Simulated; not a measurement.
# Mg2Sb2Cs, PBE: a self-consistent calculation at fixed positions

Program: an electronic-structure code (development build), plane waves with its own PAW datasets. The cell is a known structure type with other elements put in, at an estimated volume. It was generated, and needn't be a real material.

## Input

Lengths are in Å, energies in eV and positions fractional. Keys for the starting density, mixing and convergence are left out.

```yaml
crystal:
  lattice:
    - [2.461954, 4.264228, 0.0]
    - [-2.461954, 4.264228, 0.0]
    - [0.0, 0.0, 8.361352]
  atoms:
    - { symbol: Mg, position: [0.3333, 0.3334, 0.6247] }
    - { symbol: Mg, position: [0.6667, 0.6666, 0.3753] }
    - { symbol: Sb, position: [0.3333, 0.3334, 0.268] }
    - { symbol: Sb, position: [0.6667, 0.6666, 0.732] }
    - { symbol: Cs, position: [0.0, 0.0, 0.0] }
kpoints:
  mp_grid: { grid: [4, 4, 2], shift: [0.0, 0.0, 0.0] }
magnetization:
  spin_polarized: false
scf:
  occupations: { method: fermi_dirac, width: 0.1437 }
  lower_state_search: "off"
hamiltonian:
  pseudopotentials: { kind: paw }
  xc: pbe
basis:
  ecutwfc: 420
```

## Result

- Free energy: -22489.0588 eV per cell, -4497.8118 eV per atom (its zero depends on the PAW datasets)
- Energy extrapolated to zero smearing: -22488.9294 eV per cell
- Valence electrons: 59
- k-points at the start of the run: 14
- Spin: not polarised

Electrons near each atom are the smooth valence density's integral over a sphere (radii in Å: Mg 1.40, Sb 1.40, Cs 1.40). The spheres may overlap, only waves up to 11 Å⁻¹ are summed, and the values aren't ionic charges.

| Atom | Electrons |
|---|---|
| Mg 1 | 8.79 |
| Mg 2 | 8.79 |
| Sb 3 | 13.14 |
| Sb 4 | 13.14 |
| Cs 5 | 6.73 |

Long-wave Fourier components of the smooth valence density, as its integral over the cell times exp(-iG·r), in electrons:

| h k l | d, Å | Re | Im |
|---|---|---|---|
| 0 0 1 | 8.361 | -8.78 | 0.00 |
| 0 1 0 | 4.264 | -14.4 | 0.00 |
| 1 1 0 | 4.264 | -14.3 | 0.00 |
| 1 0 0 | 4.264 | -14.3 | 0.00 |
| 0 0 2 | 4.181 | -16.8 | 0.00 |
| 0 1 1 | 3.799 | 2.32 | 0.00 |
| 0 1 -1 | 3.799 | 19.9 | 0.00 |
| 1 1 1 | 3.799 | 19.9 | 0.00 |
| 1 1 -1 | 3.799 | 2.31 | 0.00 |
| 1 0 1 | 3.799 | 2.31 | 0.00 |
| 1 0 -1 | 3.799 | 19.9 | 0.00 |
| 0 1 2 | 2.985 | 2.79 | 0.00 |
| 0 1 -2 | 2.985 | 20.3 | 0.00 |
| 1 1 2 | 2.985 | 20.3 | 0.00 |

This state isn't known to be the ground state.
